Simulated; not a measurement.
# Cu4S4, r2SCAN +U: a self-consistent calculation at fixed positions

Program: an electronic-structure code (development build), plane waves with its own PAW datasets. The cell is a known structure type with other elements put in, at an estimated volume. It was generated, and needn't be a real material.

## Input

Lengths are in Å, energies in eV and positions fractional. Keys for the starting density, mixing and convergence are left out.

```yaml
crystal:
  lattice:
    - [3.71427964, 0.0, 0.0]
    - [0.0, 3.71427964, 0.0]
    - [0.0, 0.0, 10.15456929]
  atoms:
    - { symbol: Cu, position: [0.75, 0.25, 0.0] }
    - { symbol: Cu, position: [0.75, 0.25, 0.5] }
    - { symbol: Cu, position: [0.25, 0.75, 0.0] }
    - { symbol: Cu, position: [0.25, 0.75, 0.5] }
    - { symbol: S, position: [0.25, 0.25, 0.12615] }
    - { symbol: S, position: [0.25, 0.25, 0.62615] }
    - { symbol: S, position: [0.75, 0.75, 0.37385] }
    - { symbol: S, position: [0.75, 0.75, 0.87385] }
kpoints:
  mp_grid: { grid: [5, 5, 2], shift: [0.0, 0.0, 0.5] }
magnetization:
  spin_polarized: true
scf:
  occupations: { method: fermi_dirac }
hamiltonian:
  pseudopotentials: { kind: paw }
  xc: r2scan
  hubbard:
    projectors: all-electron-ortho-atomic
    sites: [{ species: Cu, l: d, u_eff: 4.96 }]
basis:
  ecutwfc: 500
```

## Result

- Free energy: -30146.0399 eV per cell, -3768.2550 eV per atom (its zero depends on the PAW datasets)
- Energy extrapolated to zero smearing: -30145.9440 eV per cell
- Valence electrons: 100
- k-points at the start of the run: 6
- Spin: collinear, with every site's spin moment under 0.01 μB

Electrons near each atom are the smooth valence density's integral over a sphere (radii in Å: Cu 1.40, S 1.32). The spheres may overlap, only waves up to 11 Å⁻¹ are summed, and the values aren't ionic charges.

| Atom | Electrons |
|---|---|
| Cu 1 | 19.13 |
| Cu 2 | 19.13 |
| Cu 3 | 19.13 |
| Cu 4 | 19.13 |
| S 5 | 5.39 |
| S 6 | 5.39 |
| S 7 | 5.39 |
| S 8 | 5.39 |

Long-wave Fourier components of the smooth valence density, as the integral over the cell of the density times exp(-iG·r), in electrons:

| h k l | d, Å | Re | Im |
|---|---|---|---|
| 0 0 2 | 5.077 | 68.0 | 0.00 |
| 0 1 2 | 2.998 | -10.2 | 0.00 |
| 0 1 -2 | 2.998 | 10.2 | 0.00 |
| 1 0 2 | 2.998 | -10.2 | 0.00 |
| 1 0 -2 | 2.998 | 10.2 | 0.00 |
| 1 1 0 | 2.626 | 46.7 | 0.00 |
| 1 -1 0 | 2.626 | -46.7 | 0.00 |
| 0 0 4 | 2.539 | 46.5 | 0.00 |
| 1 1 2 | 2.333 | 51.0 | 0.00 |
| 1 1 -2 | 2.333 | 51.0 | 0.00 |
| 1 -1 2 | 2.333 | -51.0 | 0.00 |
| 1 -1 -2 | 2.333 | -51.0 | 0.00 |
| 0 1 4 | 2.096 | -0.13 | 0.00 |
| 0 1 -4 | 2.096 | 0.13 | 0.00 |

This state isn't known to be the ground state.
